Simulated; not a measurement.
# Ti6C4Al2, RPBE: a self-consistent calculation at fixed positions

Program: an electronic-structure code (development build), plane waves with its own PAW datasets. The cell is a slab in vacuum. It was generated, and needn't be a real material.

## Input

Lengths are in Å, energies in eV and positions fractional. Keys for the starting density, mixing and convergence are left out.

```yaml
crystal:
  lattice:
    - [3.0713, 0.0, 0.0]
    - [-1.529058, -2.621428, 0.0]
    - [0.0, 0.0, 27.909895]
  atoms:
    - { symbol: Ti, position: [0.00812, 0.069354, 0.202796] }
    - { symbol: Ti, position: [0.037471, 0.172834, 0.542702] }
    - { symbol: C, position: [0.718786, 0.560632, 0.576438] }
    - { symbol: C, position: [0.3149, 0.816348, 0.254627] }
    - { symbol: C, position: [0.580104, 0.275736, 0.15917] }
    - { symbol: C, position: [0.423537, 0.829277, 0.483318] }
    - { symbol: Ti, position: [0.579, 0.439423, 0.292829] }
    - { symbol: Ti, position: [0.382013, 0.920499, 0.619684] }
    - { symbol: Ti, position: [0.746095, 0.505938, 0.450384] }
    - { symbol: Ti, position: [0.366724, 0.670518, 0.116647] }
    - { symbol: Al, position: [0.979782, 0.191276, 0.361189] }
    - { symbol: Al, position: [0.043906, 0.086658, 0.04003] }
kpoints:
  mp_grid: { grid: [7, 7, 1], shift: [0.5, 0.5, 0.0] }
magnetization:
  spin_polarized: false
scf:
  occupations: { method: fermi_dirac }
  lower_state_search: "off"
hamiltonian:
  pseudopotentials: { kind: paw }
  xc: rpbe
basis:
  ecutwfc: 420
```

## Result

- Free energy: -17117.9510 eV per cell, -1426.4959 eV per atom (its zero depends on the PAW datasets)
- Energy extrapolated to zero smearing: -17117.8553 eV per cell
- Valence electrons: 94
- k-points at the start of the run: 25
- Spin: not polarised

Electrons near each atom are the smooth valence density's integral over a sphere (radii in Å: Ti 1.40, C 1.06, Al 1.40). The spheres may overlap, only waves up to 11 Å⁻¹ are summed, and the values aren't ionic charges.

| Atom | Electrons |
|---|---|
| Ti 1 | 11.54 |
| Ti 2 | 11.79 |
| C 3 | 4.21 |
| C 4 | 3.98 |
| C 5 | 4.05 |
| C 6 | 3.99 |
| Ti 7 | 11.62 |
| Ti 8 | 11.22 |
| Ti 9 | 11.54 |
| Ti 10 | 11.40 |
| Al 11 | 2.22 |
| Al 12 | 1.93 |

Long-wave Fourier components of the smooth valence density, as its integral over the cell times exp(-iG·r), in electrons:

| h k l | d, Å | Re | Im |
|---|---|---|---|
| 0 0 1 | 27.910 | -26.9 | -32.1 |
| 0 0 2 | 13.955 | 4.29 | -27.2 |
| 0 0 3 | 9.303 | -18.2 | 16.4 |
| 0 0 4 | 6.978 | -1.07 | -4.77 |
| 0 0 5 | 5.582 | -1.55 | -3.63 |
| 0 0 6 | 4.652 | -5.57 | 17.9 |
| 0 0 7 | 3.987 | 9.69 | -8.08 |
| 0 0 8 | 3.489 | -3.80 | 2.93 |
| 0 0 9 | 3.101 | 7.56 | 7.02 |
| 0 0 10 | 2.791 | 2.36 | -7.36 |
| 1 0 0 | 2.653 | -6.71 | -1.31 |
| 1 -1 0 | 2.647 | 3.44 | -1.79 |
| 1 0 1 | 2.641 | 1.56 | -3.57 |
| 1 0 -1 | 2.641 | -3.77 | -9.33 |

This state isn't known to be the ground state.
